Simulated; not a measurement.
# SeCaSi2O7S, RPBE: a self-consistent calculation at fixed positions

Program: an electronic-structure code (development build), plane waves with its own PAW datasets. The cell is a crystal's, with a point defect. It was generated, and needn't be a real material.

## Input

Lengths are in Å, energies in eV and positions fractional. Keys for the starting density, mixing and convergence are left out.

```yaml
crystal:
  lattice:
    - [3.78619, 4.780462, -0.014364]
    - [3.808729, -4.798298, -0.006719]
    - [1.066523, 0.00158, -5.074847]
  atoms:
    - { symbol: Se, position: [0.311545, 0.69315, 0.507465] }
    - { symbol: Ca, position: [0.715206, 0.291091, 0.492615] }
    - { symbol: Si, position: [0.211804, 0.231116, 0.081409] }
    - { symbol: Si, position: [0.777477, 0.796836, 0.904435] }
    - { symbol: O, position: [0.934823, 0.06946, 0.997494] }
    - { symbol: O, position: [0.370036, 0.369967, 0.781063] }
    - { symbol: O, position: [0.631093, 0.634023, 0.213721] }
    - { symbol: O, position: [0.343484, 0.032133, 0.251984] }
    - { symbol: O, position: [0.970922, 0.654119, 0.740905] }
    - { symbol: O, position: [0.112992, 0.408298, 0.289154] }
    - { symbol: O, position: [0.586439, 0.886225, 0.709326] }
    - { symbol: S, position: [0.368335, 0.647733, 0.952826] }
kpoints:
  mp_grid: { grid: [3, 3, 4], shift: [0.5, 0.5, 0.5] }
magnetization:
  spin_polarized: false
scf:
  occupations: { method: fermi_dirac }
  lower_state_search: "off"
hamiltonian:
  pseudopotentials: { kind: paw }
  xc: rpbe
basis:
  ecutwfc: 420
```

## Result

- Free energy: -13460.8081 eV per cell, -1121.7340 eV per atom (its zero depends on the PAW datasets)
- Energy extrapolated to zero smearing: -13460.7200 eV per cell
- Valence electrons: 82
- k-points at the start of the run: 18
- Spin: not polarised

Electrons near each atom are the smooth valence density's integral over a sphere (radii in Å: Se 1.40, Ca 1.40, Si 1.40, O 0.95, S 1.32). The spheres may overlap, only waves up to 11 Å⁻¹ are summed, and the values aren't ionic charges.

| Atom | Electrons |
|---|---|
| Se 1 | 14.66 |
| Ca 2 | 8.25 |
| Si 3 | 4.95 |
| Si 4 | 4.80 |
| O 5 | 5.67 |
| O 6 | 5.70 |
| O 7 | 5.63 |
| O 8 | 5.59 |
| O 9 | 5.60 |
| O 10 | 5.65 |
| O 11 | 5.71 |
| S 12 | 5.46 |

Long-wave Fourier components of the smooth valence density, as its integral over the cell times exp(-iG·r), in electrons:

| h k l | d, Å | Re | Im |
|---|---|---|---|
| 0 1 0 | 5.884 | -9.30 | 10.9 |
| 1 0 0 | 5.856 | -9.64 | -10.7 |
| 0 0 1 | 5.072 | -8.27 | 1.68 |
| 1 -1 0 | 4.789 | -5.83 | 14.5 |
| 0 1 1 | 4.197 | 0.71 | -5.57 |
| 1 0 1 | 4.192 | 3.75 | 3.67 |
| 1 1 0 | 3.714 | 6.29 | -1.16 |
| 0 1 -1 | 3.563 | 14.2 | -4.23 |
| 1 0 -1 | 3.554 | 10.6 | 5.52 |
| 1 -1 1 | 3.485 | 20.3 | -0.59 |
| 1 -1 -1 | 3.479 | 23.0 | 0.26 |
| 1 1 1 | 3.347 | -24.2 | 1.41 |
| 0 2 0 | 2.942 | -8.00 | -7.22 |
| 1 -2 0 | 2.939 | 8.22 | 3.04 |

This state isn't known to be the ground state.
